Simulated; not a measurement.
# Ir2Pd, r2SCAN: a self-consistent calculation at fixed positions

Program: an electronic-structure code (development build), plane waves with its own PAW datasets. The cell is a crystal's, with a point defect. It was generated, and needn't be a real material.

## Input

Lengths are in Å, energies in eV and positions fractional. Keys for the starting density, mixing and convergence are left out.

```yaml
crystal:
  lattice:
    - [-0.07727, 2.902054, -0.135579]
    - [2.844573, -0.07727, -0.012797]
    - [1.40542, 1.643034, -5.18563]
  atoms:
    - { symbol: Ir, position: [0.973253, 0.011619, 0.989089] }
    - { symbol: Ir, position: [0.325868, 0.330241, 0.358735] }
    - { symbol: Pd, position: [0.658262, 0.689804, 0.667678] }
kpoints:
  mp_grid: { grid: [7, 7, 4], shift: [0.5, 0.0, 0.5] }
magnetization:
  spin_polarized: false
scf:
  occupations: { method: gaussian, width: 0.02 }
  lower_state_search: "off"
hamiltonian:
  pseudopotentials: { kind: paw }
  xc: r2scan
basis:
  ecutwfc: 500
```

## Result

- Free energy: -30881.5837 eV per cell, -10293.8612 eV per atom (its zero depends on the PAW datasets)
- Energy extrapolated to zero smearing: -30881.5833 eV per cell
- Valence electrons: 52
- k-points at the start of the run: 98
- Spin: not polarised

Electrons near each atom are the smooth valence density's integral over a sphere (radii in Å: Ir 1.40, Pd 1.40). The spheres may overlap, only waves up to 11 Å⁻¹ are summed, and the values aren't ionic charges.

| Atom | Electrons |
|---|---|
| Ir 1 | 16.10 |
| Ir 2 | 16.16 |
| Pd 3 | 17.90 |

Long-wave Fourier components of the smooth valence density, as its integral over the cell times exp(-iG·r), in electrons:

| h k l | d, Å | Re | Im |
|---|---|---|---|
| 0 0 1 | 5.095 | -2.45 | 3.44 |
| 1 0 1 | 2.850 | 0.28 | 0.95 |
| 0 1 1 | 2.746 | -1.09 | -0.07 |
| 0 1 0 | 2.728 | 0.66 | 1.46 |
| 1 0 0 | 2.715 | -1.13 | 2.53 |
| 0 0 2 | 2.547 | 1.39 | 0.59 |
| 1 0 2 | 2.308 | 22.7 | 0.58 |
| 0 1 2 | 2.193 | 21.3 | -2.86 |
| 0 1 -1 | 2.166 | 21.0 | -0.91 |
| 1 0 -1 | 2.107 | 20.2 | 2.36 |
| 1 -1 0 | 2.083 | 19.7 | 3.17 |
| 1 1 1 | 1.973 | 18.2 | -0.33 |
| 1 -1 1 | 1.968 | -2.84 | 2.75 |
| 1 -1 -1 | 1.891 | -0.41 | -1.65 |

This state isn't known to be the ground state.
